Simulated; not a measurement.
# CuZr2Bi3, r2SCAN with spin-orbit coupling: a self-consistent calculation at fixed positions

Program: an electronic-structure code (development build), plane waves with its own PAW datasets. The cell is a known structure type with other elements put in, then strained and with its atoms displaced. It was generated, and needn't be a real material.

## Input

Lengths are in Å, energies in eV and positions fractional. Keys for the starting density, mixing and convergence are left out.

```yaml
crystal:
  lattice:
    - [4.009675, -0.08671, -0.106766]
    - [-0.08671, 4.034481, -0.030024]
    - [-0.235651, -0.066268, 8.611251]
  atoms:
    - { symbol: Cu, position: [0.991967, 0.987464, 0.981547], spin: 1, spin_axis: [-0.02735, -0.00769, 0.9996] }
    - { symbol: Zr, position: [0.997578, 0.479263, 0.738574] }
    - { symbol: Zr, position: [0.478932, 0.00742, 0.260223] }
    - { symbol: Bi, position: [0.486824, 0.524207, 0.994765] }
    - { symbol: Bi, position: [0.012525, 0.47697, 0.378472] }
    - { symbol: Bi, position: [0.505165, 0.982056, 0.613113] }
kpoints:
  mp_grid: { grid: [5, 5, 2], shift: [0.0, 0.5, 0.0] }
magnetization:
  noncollinear: true
  spin_orbit: true
scf:
  occupations: { method: fermi_dirac }
hamiltonian:
  pseudopotentials: { kind: paw_fr }
  xc: r2scan
basis:
  ecutwfc: 500
```

## Result

- Free energy: -52142.7060 eV per cell, -8690.4510 eV per atom (its zero depends on the PAW datasets)
- Energy extrapolated to zero smearing: -52142.6461 eV per cell
- Valence electrons: 88
- k-points at the start of the run: 50
- Spin: spinor wavefunctions, with every site's spin moment under 0.01 μB

Electrons near each atom are the smooth valence density's integral over a sphere (radii in Å: Cu 1.40, Zr 1.40, Bi 1.40). The spheres may overlap, only waves up to 11 Å⁻¹ are summed, and the values aren't ionic charges.

| Atom | Electrons |
|---|---|
| Cu 1 | 18.47 |
| Zr 2 | 9.98 |
| Zr 3 | 9.96 |
| Bi 4 | 13.10 |
| Bi 5 | 13.10 |
| Bi 6 | 13.10 |

Long-wave Fourier components of the smooth valence density, as its integral over the cell times exp(-iG·r), in electrons:

| h k l | d, Å | Re | Im |
|---|---|---|---|
| 0 0 1 | 8.601 | 10.1 | 2.04 |
| 0 0 2 | 4.301 | 12.6 | 4.52 |
| 0 1 0 | 4.031 | 6.09 | 1.13 |
| 1 0 0 | 4.002 | 6.03 | -1.41 |
| 1 0 -1 | 3.707 | 8.24 | -2.61 |
| 0 1 -1 | 3.674 | 7.08 | 2.93 |
| 0 1 1 | 3.627 | 4.60 | 3.00 |
| 1 0 1 | 3.555 | 4.69 | 3.19 |
| 1 0 -2 | 3.013 | 4.48 | -16.3 |
| 0 1 -2 | 2.966 | 5.51 | 14.5 |
| 0 1 2 | 2.917 | 8.72 | -7.47 |
| 1 -1 0 | 2.905 | -4.39 | 3.80 |
| 0 0 3 | 2.867 | 32.2 | 6.36 |
| 1 0 2 | 2.853 | 6.42 | 16.9 |

This state isn't known to be the ground state.
